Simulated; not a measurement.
# FeCoCr, PBE with spin-orbit coupling: a self-consistent calculation at fixed positions

Program: an electronic-structure code (development build), plane waves with its own PAW datasets. The cell is a known structure type with other elements put in, at an estimated volume. It was generated, and needn't be a real material.

## Input

Lengths are in Å, energies in eV and positions fractional. Keys for the starting density, mixing and convergence are left out.

```yaml
crystal:
  lattice:
    - [2.5268519, 0.0, 0.0]
    - [-1.26342595, 2.18831793, 0.0]
    - [0.0, 0.0, 6.18937211]
  atoms:
    - { symbol: Fe, position: [0.0, 0.0, 0.0], spin: 3.48, spin_axis: [0.88079, 0.11507, 0.45932] }
    - { symbol: Co, position: [0.333333333, 0.666666667, 0.333333333], spin: 2.61, spin_axis: [0.40867, 0.74627, -0.52543] }
    - { symbol: Cr, position: [0.666666667, 0.333333333, 0.666666667], spin: 2.61, spin_axis: [-0.1022, 0.66263, 0.74194] }
kpoints:
  mp_grid: { grid: [8, 8, 3], shift: [0.0, 0.0, 0.0] }
magnetization:
  noncollinear: true
  spin_orbit: true
scf:
  occupations: { method: fermi_dirac, width: 0.0365 }
hamiltonian:
  pseudopotentials: { kind: paw_fr }
  xc: pbe
basis:
  ecutwfc: 420
```

## Result

The moments were held by a constraint that the input above leaves out: spin_locking {"lock_directions": true}.

- Free energy: -12984.4356 eV per cell, -4328.1452 eV per atom (its zero depends on the PAW datasets)
- Energy extrapolated to zero smearing: -12984.4262 eV per cell
- Valence electrons: 47
- k-points at the start of the run: 192
- Spin: spinor wavefunctions
- Total spin moment of the cell: about (1.9, 0.8, 0.4) μB

Electrons near each atom are the smooth valence density's integral over a sphere (radii in Å: Fe 1.40, Co 1.39, Cr 1.40). The spheres may overlap, only waves up to 11 Å⁻¹ are summed, and the values aren't ionic charges. The spin moments are the program's own, under a smooth weight round each atom that overlaps its neighbours', so an atom can show some of a neighbour's spin and they needn't add up to the total.

| Atom | Electrons | Spin moment (x, y, z), μB |
|---|---|---|
| Fe 1 | 16.07 | 1.52, 0.20, 0.79 |
| Co 2 | 17.00 | 0.34, 0.60, -0.42 |
| Cr 3 | 13.91 | 0.01, 0.00, 0.00 |

Long-wave Fourier components of the smooth valence density, as its integral over the cell times exp(-iG·r), in electrons:

| h k l | d, Å | Re | Im |
|---|---|---|---|
| 0 0 1 | 6.189 | 0.50 | -2.69 |
| 0 0 2 | 3.095 | 0.46 | 2.79 |
| 1 0 0 | 2.188 | 0.36 | -2.67 |
| 1 -1 0 | 2.188 | 0.36 | 2.67 |
| 0 1 0 | 2.188 | 0.36 | 2.67 |
| 1 0 1 | 2.063 | 0.34 | 2.64 |
| 1 0 -1 | 2.063 | 25.1 | 0.00 |
| 1 -1 1 | 2.063 | 25.1 | 0.00 |
| 1 -1 -1 | 2.063 | 0.34 | -2.64 |
| 0 1 1 | 2.063 | 25.1 | 0.00 |
| 0 1 -1 | 2.063 | 0.34 | -2.64 |
| 0 0 3 | 2.063 | 25.2 | 0.00 |
| 1 0 2 | 1.787 | 21.7 | 0.00 |
| 1 0 -2 | 1.787 | 0.26 | 2.45 |
